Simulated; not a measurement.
# Ba2CaMoF6, r2SCAN: a self-consistent calculation at fixed positions

Program: an electronic-structure code (development build), plane waves with its own PAW datasets. The cell is a known structure type with other elements put in, then strained and with its atoms displaced. It was generated, and needn't be a real material.

## Input

Lengths are in Å, energies in eV and positions fractional. Keys for the starting density, mixing and convergence are left out.

```yaml
crystal:
  lattice:
    - [-0.002082, 4.307228, 4.302649]
    - [4.309519, -0.001478, 4.302045]
    - [4.310565, 4.30767, -0.002525]
  atoms:
    - { symbol: Ba, position: [0.259072, 0.235904, 0.250135] }
    - { symbol: Ba, position: [0.733261, 0.762653, 0.73476] }
    - { symbol: Ca, position: [0.996018, 0.006996, 0.985815] }
    - { symbol: Mo, position: [0.49209, 0.502408, 0.51023] }
    - { symbol: F, position: [0.725691, 0.280136, 0.290581] }
    - { symbol: F, position: [0.295192, 0.72079, 0.28892] }
    - { symbol: F, position: [0.26769, 0.731125, 0.742646] }
    - { symbol: F, position: [0.734177, 0.271859, 0.733733] }
    - { symbol: F, position: [0.276882, 0.28771, 0.726814] }
    - { symbol: F, position: [0.715518, 0.733077, 0.283841] }
kpoints:
  mp_grid: { grid: [4, 4, 4], shift: [0.0, 0.0, 0.0] }
magnetization:
  spin_polarized: false
scf:
  occupations: { method: fermi_dirac }
  lower_state_search: "off"
hamiltonian:
  pseudopotentials: { kind: paw }
  xc: r2scan
basis:
  ecutwfc: 500
```

## Result

- Free energy: -23582.3179 eV per cell, -2358.2318 eV per atom (its zero depends on the PAW datasets)
- Energy extrapolated to zero smearing: -23582.1779 eV per cell
- Valence electrons: 86
- k-points at the start of the run: 36
- Spin: not polarised

Electrons near each atom are the smooth valence density's integral over a sphere (radii in Å: Ba 1.40, Ca 1.40, Mo 1.40, F 0.96). The spheres may overlap, only waves up to 11 Å⁻¹ are summed, and the values aren't ionic charges.

| Atom | Electrons |
|---|---|
| Ba 1 | 7.41 |
| Ba 2 | 7.41 |
| Ca 3 | 8.61 |
| Mo 4 | 14.20 |
| F 5 | 6.80 |
| F 6 | 6.86 |
| F 7 | 6.79 |
| F 8 | 6.79 |
| F 9 | 6.84 |
| F 10 | 6.80 |

Long-wave Fourier components of the smooth valence density, as its integral over the cell times exp(-iG·r), in electrons:

| h k l | d, Å | Re | Im |
|---|---|---|---|
| 0 0 1 | 4.976 | -10.4 | 1.82 |
| 1 0 0 | 4.975 | -11.0 | -0.23 |
| 0 1 0 | 4.974 | -8.50 | 0.00 |
| 1 1 1 | 4.972 | -9.92 | 1.75 |
| 0 1 1 | 4.311 | 19.3 | -1.27 |
| 1 0 1 | 4.308 | 19.7 | 0.57 |
| 1 1 0 | 4.304 | 19.5 | -0.68 |
| 1 -1 0 | 3.048 | 10.6 | 2.63 |
| 1 1 2 | 3.047 | 11.1 | 4.32 |
| 1 0 -1 | 3.047 | 10.8 | -1.78 |
| 0 1 -1 | 3.045 | 10.8 | -0.56 |
| 1 2 1 | 3.045 | 10.9 | 2.13 |
| 2 1 1 | 3.044 | 11.3 | 3.18 |
| 1 -1 -1 | 2.600 | -0.65 | -0.46 |

This state isn't known to be the ground state.
